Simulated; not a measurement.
# Sm2In4Rh2, PBE: a self-consistent calculation at fixed positions

Program: an electronic-structure code (development build), plane waves with its own PAW datasets. The cell matches entry 7222785 of the Crystallography Open Database, at 1.033 times its volume per atom.

## Input

Lengths are in Å, energies in eV and positions fractional. Keys for the starting density, mixing and convergence are left out.

```yaml
crystal:
  lattice:
    - [4.4281, 0.0, 0.0]
    - [2.21405, -5.100755, 0.0]
    - [0.0, 0.0, -7.96775]
  atoms:
    - { symbol: Sm, position: [0.06674, 0.86652, 0.75] }
    - { symbol: Sm, position: [0.93326, 0.13348, 0.25] }
    - { symbol: In, position: [0.35494, 0.29012, 0.94915] }
    - { symbol: In, position: [0.64506, 0.70988, 0.44915] }
    - { symbol: In, position: [0.64506, 0.70988, 0.05085] }
    - { symbol: In, position: [0.35494, 0.29012, 0.55085] }
    - { symbol: Rh, position: [0.7854, 0.4292, 0.75] }
    - { symbol: Rh, position: [0.2146, 0.5708, 0.25] }
kpoints:
  mp_grid: { grid: [5, 4, 3], shift: [0.0, 0.0, 0.5] }
magnetization:
  spin_polarized: false
scf:
  occupations: { method: gaussian, width: 0.0206 }
  lower_state_search: "off"
hamiltonian:
  pseudopotentials: { kind: paw }
  xc: pbe
basis:
  ecutwfc: 420
```

## Result

- Free energy: -51681.2323 eV per cell, -6460.1540 eV per atom (its zero depends on the PAW datasets)
- Energy extrapolated to zero smearing: -51681.2279 eV per cell
- Valence electrons: 118
- k-points at the start of the run: 22
- Spin: not polarised

Electrons near each atom are the smooth valence density's integral over a sphere (radii in Å: Sm 1.40, In 1.40, Rh 1.40). The spheres may overlap, only waves up to 11 Å⁻¹ are summed, and the values aren't ionic charges.

| Atom | Electrons |
|---|---|
| Sm 1 | 13.71 |
| Sm 2 | 13.71 |
| In 3 | 11.56 |
| In 4 | 11.56 |
| In 5 | 11.56 |
| In 6 | 11.56 |
| Rh 7 | 16.29 |
| Rh 8 | 16.29 |

Long-wave Fourier components of the smooth valence density, as its integral over the cell times exp(-iG·r), in electrons:

| h k l | d, Å | Re | Im |
|---|---|---|---|
| 0 1 0 | 5.101 | -19.9 | 0.00 |
| 0 1 1 | 4.296 | 6.46 | 0.00 |
| 0 1 -1 | 4.296 | -6.46 | 0.00 |
| 1 0 0 | 4.062 | 2.83 | 0.00 |
| 1 1 0 | 4.062 | 2.83 | 0.00 |
| 0 0 2 | 3.984 | -18.0 | 0.00 |
| 1 0 1 | 3.619 | -7.09 | 0.00 |
| 1 0 -1 | 3.619 | 7.09 | 0.00 |
| 1 1 1 | 3.619 | 7.09 | 0.00 |
| 1 1 -1 | 3.619 | -7.09 | 0.00 |
| 0 1 2 | 3.140 | 1.82 | 0.00 |
| 0 1 -2 | 3.140 | 1.82 | 0.00 |
| 1 0 2 | 2.844 | -33.7 | 0.00 |
| 1 0 -2 | 2.844 | -33.7 | 0.00 |

This state isn't known to be the ground state.
